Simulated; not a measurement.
# Pt7Mo4, a composed functional: a self-consistent calculation at fixed positions

Program: an electronic-structure code (development build), plane waves with its own PAW datasets. The cell is a crystal's, with a point defect. It was generated, and needn't be a real material.

## Input

Lengths are in Å, energies in eV and positions fractional. Keys for the starting density, mixing and convergence are left out.

```yaml
crystal:
  lattice:
    - [2.718443, 0.102594, 3.919871]
    - [2.811996, -0.043087, -3.985558]
    - [0.089271, 8.152408, 0.15345]
  atoms:
    - { symbol: Pt, position: [0.469317, 0.480987, 0.360904] }
    - { symbol: Pt, position: [0.54112, 0.017724, 0.819423] }
    - { symbol: Pt, position: [0.018795, 0.987831, 0.376131] }
    - { symbol: Pt, position: [0.003201, 0.483616, 0.855702] }
    - { symbol: Pt, position: [0.983748, 0.473759, 0.139845] }
    - { symbol: Pt, position: [0.508468, 0.030186, 0.131205] }
    - { symbol: Pt, position: [0.49243, 0.522321, 0.660293] }
    - { symbol: Mo, position: [0.002081, 0.995767, 0.027231] }
    - { symbol: Mo, position: [0.983056, 0.480639, 0.499931] }
    - { symbol: Mo, position: [0.501795, 0.485759, 0.984886] }
    - { symbol: Mo, position: [0.481786, 0.984502, 0.506513] }
kpoints:
  mp_grid: { grid: [4, 4, 3], shift: [0.5, 0.0, 0.5] }
magnetization:
  spin_polarized: false
scf:
  occupations: { method: gaussian, width: 0.0403 }
  lower_state_search: "off"
hamiltonian:
  pseudopotentials: { kind: paw }
  xc:
    exchange: { pbe: { weight: 1.0, kappa: 0.975, mu: 0.2012 } }
    correlation: lda
basis:
  ecutwfc: 420
```

## Result

- Free energy: -108094.0687 eV per cell, -9826.7335 eV per atom (its zero depends on the PAW datasets)
- Energy extrapolated to zero smearing: -108094.0649 eV per cell
- Valence electrons: 182
- k-points at the start of the run: 24
- Spin: not polarised

Electrons near each atom are the smooth valence density's integral over a sphere (radii in Å: Pt 1.40, Mo 1.40). The spheres may overlap, only waves up to 11 Å⁻¹ are summed, and the values aren't ionic charges.

| Atom | Electrons |
|---|---|
| Pt 1 | 17.34 |
| Pt 2 | 17.26 |
| Pt 3 | 17.23 |
| Pt 4 | 17.45 |
| Pt 5 | 17.51 |
| Pt 6 | 17.40 |
| Pt 7 | 17.35 |
| Mo 8 | 12.89 |
| Mo 9 | 12.79 |
| Mo 10 | 12.96 |
| Mo 11 | 12.85 |

Long-wave Fourier components of the smooth valence density, as its integral over the cell times exp(-iG·r), in electrons:

| h k l | d, Å | Re | Im |
|---|---|---|---|
| 0 0 1 | 8.147 | 7.56 | -7.63 |
| 0 1 0 | 4.582 | -14.1 | -7.65 |
| 1 0 0 | 4.478 | -13.6 | 0.37 |
| 0 0 2 | 4.073 | 15.4 | 9.05 |
| 0 1 -1 | 3.999 | 7.02 | 4.73 |
| 1 0 1 | 3.992 | 4.33 | -9.37 |
| 0 1 1 | 3.988 | 0.81 | -16.1 |
| 1 -1 0 | 3.950 | -13.4 | 2.13 |
| 1 0 -1 | 3.861 | 11.8 | 20.6 |
| 1 -1 1 | 3.608 | -23.2 | -11.4 |
| 1 -1 -1 | 3.503 | -10.1 | 10.6 |
| 1 0 2 | 3.074 | 12.1 | 8.04 |
| 0 1 -2 | 3.049 | 2.88 | -2.44 |
| 0 1 2 | 3.039 | 3.45 | 3.31 |

This state isn't known to be the ground state.
